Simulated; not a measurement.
# Rh4Y2, r2SCAN: a self-consistent calculation at fixed positions

Program: an electronic-structure code (development build), plane waves with its own PAW datasets. The cell is a known structure type with other elements put in, at an estimated volume. It was generated, and needn't be a real material.

## Input

Lengths are in Å, energies in eV and positions fractional. Keys for the starting density, mixing and convergence are left out.

```yaml
crystal:
  lattice:
    - [0.0, 3.742531, 3.742531]
    - [3.742531, 0.0, 3.742531]
    - [3.742531, 3.742531, 0.0]
  atoms:
    - { symbol: Rh, position: [0.625, 0.625, 0.625] }
    - { symbol: Rh, position: [0.125, 0.625, 0.625] }
    - { symbol: Rh, position: [0.625, 0.625, 0.125] }
    - { symbol: Rh, position: [0.625, 0.125, 0.625] }
    - { symbol: "Y", position: [0.0, 0.0, 0.0] }
    - { symbol: "Y", position: [0.25, 0.25, 0.25] }
kpoints:
  mp_grid: { grid: [4, 4, 4], shift: [0.0, 0.0, 0.0] }
magnetization:
  spin_polarized: false
scf:
  occupations: { method: fermi_dirac }
  lower_state_search: "off"
hamiltonian:
  pseudopotentials: { kind: paw }
  xc: r2scan
basis:
  ecutwfc: 500
```

## Result

- Free energy: -33385.1593 eV per cell, -5564.1932 eV per atom (its zero depends on the PAW datasets)
- Energy extrapolated to zero smearing: -33385.0897 eV per cell
- Valence electrons: 90
- k-points at the start of the run: 8
- Spin: not polarised

Electrons near each atom are the smooth valence density's integral over a sphere (radii in Å: Rh 1.40, Y 1.40). The spheres may overlap, only waves up to 11 Å⁻¹ are summed, and the values aren't ionic charges.

| Atom | Electrons |
|---|---|
| Rh 1 | 16.45 |
| Rh 2 | 16.45 |
| Rh 3 | 16.45 |
| Rh 4 | 16.45 |
| Y 5 | 8.95 |
| Y 6 | 8.95 |

Long-wave Fourier components of the smooth valence density, as its integral over the cell times exp(-iG·r), in electrons:

| h k l | d, Å | Re | Im |
|---|---|---|---|
| 0 0 1 | 4.322 | -11.8 | 11.8 |
| 0 1 0 | 4.322 | -11.8 | 11.8 |
| 1 0 0 | 4.322 | -11.8 | 11.8 |
| 1 1 1 | 4.322 | -11.8 | -11.8 |
| 1 2 1 | 2.646 | 8.80 | 0.00 |
| 2 1 1 | 2.646 | 8.80 | 0.00 |
| 0 1 -1 | 2.646 | 8.80 | 0.00 |
| 1 0 -1 | 2.646 | 8.80 | 0.00 |
| 1 1 2 | 2.646 | 8.80 | 0.00 |
| 1 -1 0 | 2.646 | 8.80 | 0.00 |
| 0 1 2 | 2.257 | 14.8 | 14.8 |
| 0 2 1 | 2.257 | 14.8 | 14.8 |
| 1 0 2 | 2.257 | 14.8 | 14.8 |
| 1 1 -1 | 2.257 | 14.8 | -14.8 |

This state isn't known to be the ground state.
